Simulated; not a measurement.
# Ca4C6Li2H2, PBE: a self-consistent calculation at fixed positions

Program: an electronic-structure code (development build), plane waves with its own PAW datasets. The cell is strained, with displaced atoms. It was generated, and needn't be a real material.

## Input

Lengths are in Å, energies in eV and positions fractional. Keys for the starting density, mixing and convergence are left out.

```yaml
crystal:
  lattice:
    - [6.568317, 0.029164, 0.045533]
    - [0.029164, 7.062714, 0.161127]
    - [0.025035, 0.088592, 3.85406]
  atoms:
    - { symbol: Ca, position: [0.175244, 0.697715, 0.519498] }
    - { symbol: Ca, position: [0.317989, 0.172938, 0.494699] }
    - { symbol: Ca, position: [0.817361, 0.302466, 0.50078] }
    - { symbol: Ca, position: [0.681458, 0.823805, 0.492948] }
    - { symbol: C, position: [0.635822, 0.126462, 0.018437] }
    - { symbol: C, position: [0.872274, 0.635902, 0.005875] }
    - { symbol: C, position: [0.376094, 0.853417, 0.996369] }
    - { symbol: C, position: [0.128283, 0.366063, 0.003667] }
    - { symbol: C, position: [0.001807, 0.494494, 0.002505] }
    - { symbol: C, position: [0.49917, 0.004683, 0.028129] }
    - { symbol: Li, position: [0.981146, 0.996547, 0.99987] }
    - { symbol: Li, position: [0.496677, 0.485919, 0.017101] }
    - { symbol: H, position: [0.00491, 0.987733, 0.50127] }
    - { symbol: H, position: [0.480097, 0.493718, 0.498851] }
kpoints:
  mp_grid: { grid: [3, 3, 5], shift: [0.5, 0.0, 0.5] }
magnetization:
  spin_polarized: false
scf:
  occupations: { method: fermi_dirac }
  lower_state_search: "off"
hamiltonian:
  pseudopotentials: { kind: paw }
  xc: pbe
basis:
  ecutwfc: 420
```

## Result

- Free energy: -9216.6733 eV per cell, -658.3338 eV per atom (its zero depends on the PAW datasets)
- Energy extrapolated to zero smearing: -9216.6732 eV per cell
- Valence electrons: 72
- k-points at the start of the run: 23
- Spin: not polarised

Electrons near each atom are the smooth valence density's integral over a sphere (radii in Å: Ca 1.40, C 1.06, Li 1.40, H 0.66). The spheres may overlap, only waves up to 11 Å⁻¹ are summed, and the values aren't ionic charges.

| Atom | Electrons |
|---|---|
| Ca 1 | 8.54 |
| Ca 2 | 8.53 |
| Ca 3 | 8.52 |
| Ca 4 | 8.54 |
| C 5 | 4.34 |
| C 6 | 4.17 |
| C 7 | 4.07 |
| C 8 | 4.36 |
| C 9 | 4.98 |
| C 10 | 4.85 |
| Li 11 | 2.80 |
| Li 12 | 2.74 |
| H 13 | 0.67 |
| H 14 | 0.65 |

Long-wave Fourier components of the smooth valence density, as its integral over the cell times exp(-iG·r), in electrons:

| h k l | d, Å | Re | Im |
|---|---|---|---|
| 0 1 0 | 7.057 | 2.22 | 0.11 |
| 1 0 0 | 6.568 | 0.34 | 0.37 |
| 1 1 0 | 4.827 | -10.3 | 0.91 |
| 1 -1 0 | 4.788 | -11.6 | 0.30 |
| 0 0 1 | 3.851 | -6.52 | -0.93 |
| 0 2 0 | 3.529 | -8.34 | 0.44 |
| 0 1 1 | 3.447 | -2.70 | -0.86 |
| 1 0 1 | 3.341 | 0.97 | 1.50 |
| 0 1 -1 | 3.317 | -0.79 | 0.61 |
| 1 0 -1 | 3.303 | -1.08 | -0.98 |
| 2 0 0 | 3.284 | -5.81 | 0.29 |
| 1 2 0 | 3.119 | -8.63 | 0.12 |
| 1 -2 0 | 3.098 | 6.39 | 0.22 |
| 1 1 1 | 3.072 | -3.79 | 1.67 |

This state isn't known to be the ground state.
